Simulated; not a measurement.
# Ca2Ni2Ge2H2, PBE: a self-consistent calculation at fixed positions

Program: an electronic-structure code (development build), plane waves with its own PAW datasets. The cell matches entry 4118244 of the Crystallography Open Database, at 0.975 times its volume per atom.

## Input

Lengths are in Å, energies in eV and positions fractional. Keys for the starting density, mixing and convergence are left out.

```yaml
crystal:
  lattice:
    - [3.970671, 0.0, 0.0]
    - [0.0, 3.970671, 0.0]
    - [0.0, 0.0, 7.700778]
  atoms:
    - { symbol: Ca, position: [0.25, 0.25, 0.1507] }
    - { symbol: Ca, position: [0.75, 0.75, 0.8493] }
    - { symbol: Ni, position: [0.75, 0.25, 0.5] }
    - { symbol: Ni, position: [0.25, 0.75, 0.5] }
    - { symbol: Ge, position: [0.25, 0.25, 0.6605] }
    - { symbol: Ge, position: [0.75, 0.75, 0.3395] }
    - { symbol: H, position: [0.75, 0.25, 0.0] }
    - { symbol: H, position: [0.25, 0.75, 0.0] }
kpoints:
  mp_grid: { grid: [5, 5, 3], shift: [0.0, 0.0, 0.5] }
magnetization:
  spin_polarized: false
scf:
  occupations: { method: fermi_dirac }
  lower_state_search: "off"
hamiltonian:
  pseudopotentials: { kind: paw }
  xc: pbe
basis:
  ecutwfc: 420
```

## Result

- Free energy: -23939.1024 eV per cell, -2992.3878 eV per atom (its zero depends on the PAW datasets)
- Energy extrapolated to zero smearing: -23939.0471 eV per cell
- Valence electrons: 86
- k-points at the start of the run: 12
- Spin: not polarised

Electrons near each atom are the smooth valence density's integral over a sphere (radii in Å: Ca 1.40, Ni 1.38, Ge 1.40, H 0.66). The spheres may overlap, only waves up to 11 Å⁻¹ are summed, and the values aren't ionic charges.

| Atom | Electrons |
|---|---|
| Ca 1 | 8.49 |
| Ca 2 | 8.49 |
| Ni 3 | 17.81 |
| Ni 4 | 17.81 |
| Ge 5 | 13.19 |
| Ge 6 | 13.19 |
| H 7 | 0.66 |
| H 8 | 0.66 |

Long-wave Fourier components of the smooth valence density, as its integral over the cell times exp(-iG·r), in electrons:

| h k l | d, Å | Re | Im |
|---|---|---|---|
| 0 0 1 | 7.701 | -35.9 | 0.00 |
| 0 0 2 | 3.850 | 18.1 | 0.00 |
| 0 1 1 | 3.529 | 7.51 | 0.00 |
| 0 1 -1 | 3.529 | -7.51 | 0.00 |
| 1 0 1 | 3.529 | 7.51 | 0.00 |
| 1 0 -1 | 3.529 | -7.51 | 0.00 |
| 1 1 0 | 2.808 | -1.37 | 0.00 |
| 1 -1 0 | 2.808 | 1.37 | 0.00 |
| 0 1 2 | 2.764 | -26.5 | 0.00 |
| 0 1 -2 | 2.764 | 26.5 | 0.00 |
| 1 0 2 | 2.764 | -26.5 | 0.00 |
| 1 0 -2 | 2.764 | 26.5 | 0.00 |
| 1 1 1 | 2.638 | -20.3 | 0.00 |
| 1 1 -1 | 2.638 | -20.3 | 0.00 |

This state isn't known to be the ground state.
